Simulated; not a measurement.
# Cl8Li6Co, a composed functional: a self-consistent calculation at fixed positions

Program: an electronic-structure code (development build), plane waves with its own PAW datasets. The cell is strained, with displaced atoms. It was generated, and needn't be a real material.

## Input

Lengths are in Å, energies in eV and positions fractional. Keys for the starting density, mixing and convergence are left out.

```yaml
crystal:
  lattice:
    - [-0.090782, 5.239208, 4.930888]
    - [5.248582, -0.182426, 5.022532]
    - [5.191491, 5.273761, -0.125335]
  atoms:
    - { symbol: Cl, position: [0.777687, 0.259427, 0.227852] }
    - { symbol: Cl, position: [0.274884, 0.750194, 0.231778] }
    - { symbol: Cl, position: [0.255514, 0.722032, 0.765386] }
    - { symbol: Cl, position: [0.787456, 0.287389, 0.725065] }
    - { symbol: Cl, position: [0.242321, 0.253578, 0.748365] }
    - { symbol: Cl, position: [0.730057, 0.758745, 0.251857] }
    - { symbol: Cl, position: [0.264431, 0.229705, 0.229252] }
    - { symbol: Cl, position: [0.743504, 0.766202, 0.750107] }
    - { symbol: Li, position: [0.45457, 0.007695, 0.007162] }
    - { symbol: Li, position: [0.449712, 0.051047, 0.482527] }
    - { symbol: Li, position: [0.009218, 0.485006, 0.493271] }
    - { symbol: Li, position: [0.980324, 0.506183, 0.024422] }
    - { symbol: Li, position: [0.516027, 0.505029, 0.976237] }
    - { symbol: Li, position: [0.990705, 0.0178, 0.506597] }
    - { symbol: Co, position: [0.000742, 0.001068, 0.003144] }
kpoints:
  mp_grid: { grid: [3, 3, 3], shift: [0.5, 0.5, 0.0] }
magnetization:
  spin_polarized: false
scf:
  occupations: { method: fermi_dirac }
  lower_state_search: "off"
hamiltonian:
  pseudopotentials: { kind: paw }
  xc:
    exchange: { pbe: { weight: 1.0, kappa: 1.118, mu: 0.2754 } }
    correlation: lyp
basis:
  ecutwfc: 420
```

## Result

- Free energy: -15175.0687 eV per cell, -1011.6712 eV per atom (its zero depends on the PAW datasets)
- Energy extrapolated to zero smearing: -15174.9669 eV per cell
- Valence electrons: 91
- k-points at the start of the run: 14
- Spin: not polarised

Electrons near each atom are the smooth valence density's integral over a sphere (radii in Å: Cl 1.28, Li 1.40, Co 1.39). The spheres may overlap, only waves up to 11 Å⁻¹ are summed, and the values aren't ionic charges.

| Atom | Electrons |
|---|---|
| Cl 1 | 6.25 |
| Cl 2 | 6.25 |
| Cl 3 | 6.22 |
| Cl 4 | 6.28 |
| Cl 5 | 6.25 |
| Cl 6 | 6.21 |
| Cl 7 | 6.31 |
| Cl 8 | 6.27 |
| Li 9 | 2.83 |
| Li 10 | 2.59 |
| Li 11 | 2.80 |
| Li 12 | 2.74 |
| Li 13 | 2.63 |
| Li 14 | 2.56 |
| Co 15 | 15.94 |

Long-wave Fourier components of the smooth valence density, as its integral over the cell times exp(-iG·r), in electrons:

| h k l | d, Å | Re | Im |
|---|---|---|---|
| 0 1 0 | 6.143 | 14.1 | -1.10 |
| 0 0 1 | 6.061 | 17.2 | -0.58 |
| 1 0 0 | 6.000 | 15.7 | -1.10 |
| 1 1 1 | 5.866 | 14.6 | -0.44 |
| 1 0 1 | 5.343 | 10.1 | 0.10 |
| 0 1 1 | 5.264 | 10.7 | -1.29 |
| 1 1 0 | 5.036 | 9.49 | -5.75 |
| 1 -1 0 | 3.803 | 10.2 | 1.33 |
| 0 1 -1 | 3.744 | 10.1 | 3.98 |
| 1 1 2 | 3.698 | 9.59 | 0.73 |
| 1 0 -1 | 3.652 | 9.41 | -2.41 |
| 1 2 1 | 3.626 | 8.92 | -3.71 |
| 2 1 1 | 3.590 | 10.2 | 0.93 |
| 1 -1 1 | 3.261 | 11.4 | 0.44 |

This state isn't known to be the ground state.
